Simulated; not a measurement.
# Co2O6BaIn, PBE: a self-consistent calculation at fixed positions

Program: an electronic-structure code (development build), plane waves with its own PAW datasets. The cell is a known structure type with other elements put in, then strained and with its atoms displaced. It was generated, and needn't be a real material.

## Input

Lengths are in Å, energies in eV and positions fractional. Keys for the starting density, mixing and convergence are left out.

```yaml
crystal:
  lattice:
    - [3.872921, -0.068458, 0.002206]
    - [-0.068458, 3.900011, -0.032759]
    - [0.004308, -0.06397, 7.791928]
  atoms:
    - { symbol: Co, position: [0.488394, 0.510954, 0.25366] }
    - { symbol: Co, position: [0.495205, 0.492053, 0.755197] }
    - { symbol: O, position: [0.498752, 0.999345, 0.218642] }
    - { symbol: O, position: [0.997681, 0.508839, 0.220057] }
    - { symbol: O, position: [0.513093, 0.004267, 0.769974] }
    - { symbol: O, position: [0.978979, 0.500791, 0.780204] }
    - { symbol: Ba, position: [0.993614, 0.010017, 0.987172] }
    - { symbol: In, position: [0.980502, 0.004942, 0.501199] }
    - { symbol: O, position: [0.508935, 0.509391, 0.996429] }
    - { symbol: O, position: [0.486706, 0.482509, 0.502329] }
kpoints:
  mp_grid: { grid: [5, 5, 3], shift: [0.5, 0.0, 0.0] }
magnetization:
  spin_polarized: false
scf:
  occupations: { method: cold, width: 0.0286 }
  lower_state_search: "off"
hamiltonian:
  pseudopotentials: { kind: paw }
  xc: pbe
basis:
  ecutwfc: 420
```

## Result

- Free energy: -25199.2444 eV per cell, -2519.9244 eV per atom (its zero depends on the PAW datasets)
- Energy extrapolated to zero smearing: -25199.2442 eV per cell
- Valence electrons: 93
- k-points at the start of the run: 38
- Spin: not polarised

Electrons near each atom are the smooth valence density's integral over a sphere (radii in Å: Co 1.39, O 0.95, Ba 1.40, In 1.40). The spheres may overlap, only waves up to 11 Å⁻¹ are summed, and the values aren't ionic charges.

| Atom | Electrons |
|---|---|
| Co 1 | 17.30 |
| Co 2 | 17.53 |
| O 3 | 5.57 |
| O 4 | 5.56 |
| O 5 | 5.60 |
| O 6 | 5.61 |
| Ba 7 | 7.55 |
| In 8 | 11.01 |
| O 9 | 5.61 |
| O 10 | 5.54 |

Long-wave Fourier components of the smooth valence density, as its integral over the cell times exp(-iG·r), in electrons:

| h k l | d, Å | Re | Im |
|---|---|---|---|
| 0 0 1 | 7.791 | 0.89 | 1.03 |
| 0 1 0 | 3.898 | -23.4 | -0.41 |
| 0 0 2 | 3.896 | -22.4 | 1.64 |
| 1 0 0 | 3.871 | -23.5 | 0.86 |
| 0 1 -1 | 3.509 | -6.33 | 0.52 |
| 1 0 1 | 3.468 | -5.32 | 0.14 |
| 1 0 -1 | 3.466 | -2.15 | -0.12 |
| 0 1 1 | 3.463 | -2.36 | 1.07 |
| 1 -1 0 | 2.796 | 25.2 | 2.08 |
| 0 1 -2 | 2.779 | 24.9 | 0.65 |
| 1 0 2 | 2.747 | 24.9 | 0.72 |
| 1 0 -2 | 2.745 | 25.3 | 1.66 |
| 0 1 2 | 2.733 | 24.9 | -2.60 |
| 1 1 0 | 2.700 | 24.6 | 1.92 |

This state isn't known to be the ground state.
